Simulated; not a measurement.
# LuS2Rb, r2SCAN: a self-consistent calculation at fixed positions

Program: an electronic-structure code (development build), plane waves with its own PAW datasets. The cell matches entry 4030790 of the Crystallography Open Database, at 1.046 times its volume per atom.

## Input

Lengths are in Å, energies in eV and positions fractional. Keys for the starting density, mixing and convergence are left out.

```yaml
crystal:
  lattice:
    - [2.02566376, 1.16951502, 7.72774228]
    - [-2.02566376, 1.16951502, 7.72774228]
    - [0.0, -2.33903003, 7.72774228]
  atoms:
    - { symbol: Lu, position: [0.5, 0.5, 0.5] }
    - { symbol: S, position: [0.2303, 0.2303, 0.2303] }
    - { symbol: S, position: [0.7697, 0.7697, 0.7697] }
    - { symbol: Rb, position: [0.0, 0.0, 0.0] }
kpoints:
  mp_grid: { grid: [5, 5, 5], shift: [0.0, 0.0, 0.0] }
magnetization:
  spin_polarized: false
scf:
  occupations: { method: fermi_dirac }
  lower_state_search: "off"
hamiltonian:
  pseudopotentials: { kind: paw }
  xc: r2scan
basis:
  ecutwfc: 500
```

## Result

- Free energy: -19841.7119 eV per cell, -4960.4280 eV per atom (its zero depends on the PAW datasets)
- Energy extrapolated to zero smearing: -19841.7119 eV per cell
- Valence electrons: 46
- k-points at the start of the run: 19
- Spin: not polarised

Electrons near each atom are the smooth valence density's integral over a sphere (radii in Å: Lu 1.40, S 1.32, Rb 1.40). The spheres may overlap, only waves up to 11 Å⁻¹ are summed, and the values aren't ionic charges.

| Atom | Electrons |
|---|---|
| Lu 1 | 22.72 |
| S 2 | 5.39 |
| S 3 | 5.39 |
| Rb 4 | 7.48 |

Long-wave Fourier components of the smooth valence density, as its integral over the cell times exp(-iG·r), in electrons:

| h k l | d, Å | Re | Im |
|---|---|---|---|
| 1 1 1 | 7.728 | -19.4 | 0.00 |
| 2 2 2 | 3.864 | 19.1 | 0.00 |
| 0 0 1 | 3.469 | -12.7 | 0.00 |
| 1 0 0 | 3.469 | -12.7 | 0.00 |
| 0 1 0 | 3.469 | -12.7 | 0.00 |
| 1 0 1 | 3.358 | 16.7 | 0.00 |
| 0 1 1 | 3.358 | 16.7 | 0.00 |
| 1 1 0 | 3.358 | 16.7 | 0.00 |
| 1 1 2 | 3.001 | 26.1 | 0.00 |
| 2 1 1 | 3.001 | 26.1 | 0.00 |
| 1 2 1 | 3.001 | 26.1 | 0.00 |
| 2 1 2 | 2.798 | -9.94 | 0.00 |
| 1 2 2 | 2.798 | -9.94 | 0.00 |
| 2 2 1 | 2.798 | -9.94 | 0.00 |

This state isn't known to be the ground state.
